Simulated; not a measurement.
# Cs2Cr2Cl6, LDA: a self-consistent calculation at fixed positions

Program: an electronic-structure code (development build), plane waves with its own PAW datasets. The cell is strained, with displaced atoms. It was generated, and needn't be a real material.

## Input

Lengths are in Å, energies in eV and positions fractional. Keys for the starting density, mixing and convergence are left out.

```yaml
crystal:
  lattice:
    - [3.656949, 6.401082, 0.053331]
    - [-3.697603, 6.424554, 0.063036]
    - [-0.008325, 0.057629, 6.37458]
  atoms:
    - { symbol: Cs, position: [0.345334, 0.316345, 0.706145] }
    - { symbol: Cs, position: [0.694655, 0.637558, 0.265034] }
    - { symbol: Cr, position: [0.982578, 0.004984, 0.97153] }
    - { symbol: Cr, position: [0.030731, 0.033619, 0.494344] }
    - { symbol: Cl, position: [0.115992, 0.717137, 0.24894] }
    - { symbol: Cl, position: [0.323672, 0.835343, 0.779254] }
    - { symbol: Cl, position: [0.201172, 0.181953, 0.288933] }
    - { symbol: Cl, position: [0.893962, 0.255285, 0.770791] }
    - { symbol: Cl, position: [0.659928, 0.168096, 0.227123] }
    - { symbol: Cl, position: [0.871249, 0.831598, 0.806187] }
kpoints:
  mp_grid: { grid: [3, 3, 3], shift: [0.0, 0.0, 0.0] }
magnetization:
  spin_polarized: true
  magnetic_field: -5.19
scf:
  occupations: { method: fermi_dirac, width: 0.0446 }
hamiltonian:
  pseudopotentials: { kind: paw }
  xc: lda
basis:
  ecutwfc: 420
```

## Result

- Free energy: -23931.3229 eV per cell, -2393.1323 eV per atom (its zero depends on the PAW datasets)
- Energy extrapolated to zero smearing: -23931.2902 eV per cell
- Valence electrons: 88
- k-points at the start of the run: 14
- Spin: collinear
- Total spin moment of the cell: about -0.9 μB

Electrons near each atom are the smooth valence density's integral over a sphere (radii in Å: Cs 1.40, Cr 1.40, Cl 1.28). The spheres may overlap, only waves up to 11 Å⁻¹ are summed, and the values aren't ionic charges. The spin moments are the program's own, from other spheres that don't overlap.

| Atom | Electrons | Spin moment, μB |
|---|---|---|
| Cs 1 | 6.66 | 0.00 |
| Cs 2 | 6.66 | 0.00 |
| Cr 3 | 13.61 | 2.57 |
| Cr 4 | 13.04 | -3.36 |
| Cl 5 | 6.17 | -0.01 |
| Cl 6 | 6.18 | -0.02 |
| Cl 7 | 6.18 | -0.02 |
| Cl 8 | 6.43 | 0.01 |
| Cl 9 | 6.14 | -0.01 |
| Cl 10 | 6.28 | 0.04 |

Long-wave Fourier components of the smooth valence density, as its integral over the cell times exp(-iG·r), in electrons:

| h k l | d, Å | Re | Im |
|---|---|---|---|
| 1 1 0 | 6.412 | 23.5 | -1.61 |
| 0 1 0 | 6.397 | 27.8 | -4.47 |
| 0 0 1 | 6.374 | 0.77 | 1.13 |
| 1 0 0 | 6.362 | 27.9 | -2.35 |
| 1 1 1 | 4.562 | 3.61 | 11.3 |
| 0 1 1 | 4.541 | 3.16 | 9.62 |
| 1 0 1 | 4.518 | 4.30 | 9.87 |
| 0 1 -1 | 4.490 | 1.08 | 0.94 |
| 1 0 -1 | 4.488 | -1.36 | 3.81 |
| 1 1 -1 | 4.480 | 3.13 | 1.82 |
| 1 2 0 | 3.706 | 19.8 | -2.34 |
| 2 1 0 | 3.686 | 18.9 | -1.16 |
| 1 -1 0 | 3.677 | 22.3 | -1.97 |
| 1 2 1 | 3.228 | 4.69 | 7.43 |

This state isn't known to be the ground state.
